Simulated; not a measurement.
# Co2Ni2Ho, PBE +U: a self-consistent calculation at fixed positions

Program: an electronic-structure code (development build), plane waves with its own PAW datasets. The cell is a known structure type with other elements put in, at an estimated volume. It was generated, and needn't be a real material.

## Input

Lengths are in Å, energies in eV and positions fractional. Keys for the starting density, mixing and convergence are left out.

```yaml
crystal:
  lattice:
    - [0.0, 3.82588115, 0.0]
    - [3.82588115, 0.0, 0.0]
    - [1.91294057, 1.91294057, -4.48245728]
  atoms:
    - { symbol: Co, position: [0.366, 0.366, 0.268], spin: 3.0 }
    - { symbol: Co, position: [0.634, 0.634, 0.732], spin: -3.0 }
    - { symbol: Ni, position: [0.75, 0.25, 0.5], spin: 2.0 }
    - { symbol: Ni, position: [0.25, 0.75, 0.5], spin: -2.0 }
    - { symbol: Ho, position: [0.0, 0.0, 0.0], spin: 4.0 }
kpoints:
  mp_grid: { grid: [5, 5, 4], shift: [0.5, 0.5, 0.5] }
magnetization:
  spin_polarized: true
scf:
  occupations: { method: fermi_dirac }
hamiltonian:
  pseudopotentials: { kind: paw }
  xc: pbe
  hubbard:
    projectors: all-electron-ortho-atomic
    sites:
      - { species: Co, l: d, u_eff: 5.03 }
      - { species: Ho, l: f, u_eff: 6.11 }
      - { species: Ni, l: d, u_eff: 3.19 }
basis:
  ecutwfc: 420
```

## Result

- Free energy: -33241.3406 eV per cell, -6648.2681 eV per atom (its zero depends on the PAW datasets)
- Energy extrapolated to zero smearing: -33241.3152 eV per cell
- Valence electrons: 91
- k-points at the start of the run: 50 (the crystal's symmetry wasn't imposed)
- Spin: collinear
- Total spin moment of the cell: about 4.1 μB

Electrons near each atom are the smooth valence density's integral over a sphere (radii in Å: Co 1.39, Ni 1.38, Ho 1.40). The spheres may overlap, only waves up to 11 Å⁻¹ are summed, and the values aren't ionic charges. The spin moments are the program's own, from other spheres that don't overlap.

| Atom | Electrons | Spin moment, μB |
|---|---|---|
| Co 1 | 17.21 | 1.74 |
| Co 2 | 17.21 | -1.75 |
| Ni 3 | 18.45 | -0.02 |
| Ni 4 | 18.45 | -0.02 |
| Ho 5 | 18.81 | 4.03 |

Long-wave Fourier components of the smooth valence density, as its integral over the cell times exp(-iG·r), in electrons:

| h k l | d, Å | Re | Im |
|---|---|---|---|
| 0 0 1 | 4.482 | -18.2 | 0.00 |
| 0 1 0 | 3.519 | -3.26 | 0.00 |
| 1 0 0 | 3.519 | -3.26 | 0.00 |
| 0 1 1 | 3.519 | -3.26 | 0.00 |
| 1 0 1 | 3.519 | -3.26 | 0.00 |
| 1 1 1 | 2.705 | 10.3 | 0.00 |
| 1 -1 0 | 2.705 | 10.3 | 0.00 |
| 0 1 -1 | 2.355 | 28.7 | 0.00 |
| 1 0 -1 | 2.355 | 28.7 | 0.00 |
| 0 1 2 | 2.355 | 28.7 | 0.00 |
| 1 0 2 | 2.355 | 28.7 | 0.00 |
| 1 1 0 | 2.316 | 31.9 | 0.00 |
| 1 -1 1 | 2.316 | 31.9 | 0.00 |
| 1 -1 -1 | 2.316 | 31.9 | 0.00 |

This state isn't known to be the ground state. An open f shell has many self-consistent states, and a run often ends in a higher one.
